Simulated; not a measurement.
# LiO3, r2SCAN: a self-consistent calculation at fixed positions

Program: an electronic-structure code (development build), plane waves with its own PAW datasets. The system is an isolated atom, molecule or cluster in a periodic box.

## Input

Lengths are in Å, energies in eV and positions fractional. Keys for the starting density, mixing and convergence are left out.

```yaml
crystal:
  lattice:
    - [11.427671, 0.0, 0.0]
    - [0.0, 12.944965, 0.0]
    - [0.0, 0.0, 12.883067]
  atoms:
    - { symbol: Li, position: [0.456676696, 0.488038886, 0.525794963] }
    - { symbol: O, position: [0.528323808, 0.501785773, 0.405086078] }
    - { symbol: O, position: [0.466262619, 0.596850887, 0.589473824] }
    - { symbol: O, position: [0.543323304, 0.403149113, 0.594913922] }
kpoints:
  mp_grid: { grid: [1, 1, 1], shift: [0.0, 0.0, 0.0] }
magnetization:
  spin_polarized: true
scf:
  occupations: { method: fermi_dirac }
hamiltonian:
  pseudopotentials: { kind: paw }
  xc: r2scan
basis:
  ecutwfc: 500
```

## Result

- Free energy: -1898.3408 eV per cell, -474.5852 eV per atom (its zero depends on the PAW datasets)
- Energy extrapolated to zero smearing: -1898.3307 eV per cell
- Valence electrons: 21
- k-points at the start of the run: 1
- Spin: collinear
- Total spin moment of the cell: about 5.0 μB

Electrons near each atom are the smooth valence density's integral over a sphere (radii in Å: Li 1.40, O 0.95). The spheres may overlap, only waves up to 11 Å⁻¹ are summed, and the values aren't ionic charges. The spin moments are the program's own, from other spheres that don't overlap.

| Atom | Electrons | Spin moment, μB |
|---|---|---|
| Li 1 | 5.19 | -0.01 |
| O 2 | 5.17 | 1.34 |
| O 3 | 5.22 | 1.20 |
| O 4 | 5.19 | 1.29 |

Long-wave Fourier components of the smooth valence density, as its integral over the cell times exp(-iG·r), in electrons:

| h k l | d, Å | Re | Im |
|---|---|---|---|
| 0 1 0 | 12.945 | -18.4 | -0.09 |
| 0 0 1 | 12.883 | -17.5 | 3.66 |
| 1 0 0 | 11.428 | -19.9 | 0.81 |
| 0 1 1 | 9.132 | 15.5 | -2.36 |
| 0 1 -1 | 9.132 | 15.2 | 2.43 |
| 1 1 0 | 8.567 | 19.0 | -0.69 |
| 1 -1 0 | 8.567 | 15.9 | -0.75 |
| 1 0 1 | 8.549 | 17.1 | -3.92 |
| 1 0 -1 | 8.549 | 16.2 | 2.90 |
| 1 1 1 | 7.134 | -16.5 | 3.55 |
| 1 1 -1 | 7.134 | -15.3 | -2.64 |
| 1 -1 1 | 7.134 | -13.7 | 1.78 |
| 1 -1 -1 | 7.134 | -13.0 | -0.89 |
| 0 2 0 | 6.473 | 11.9 | 0.18 |

This state isn't known to be the ground state.
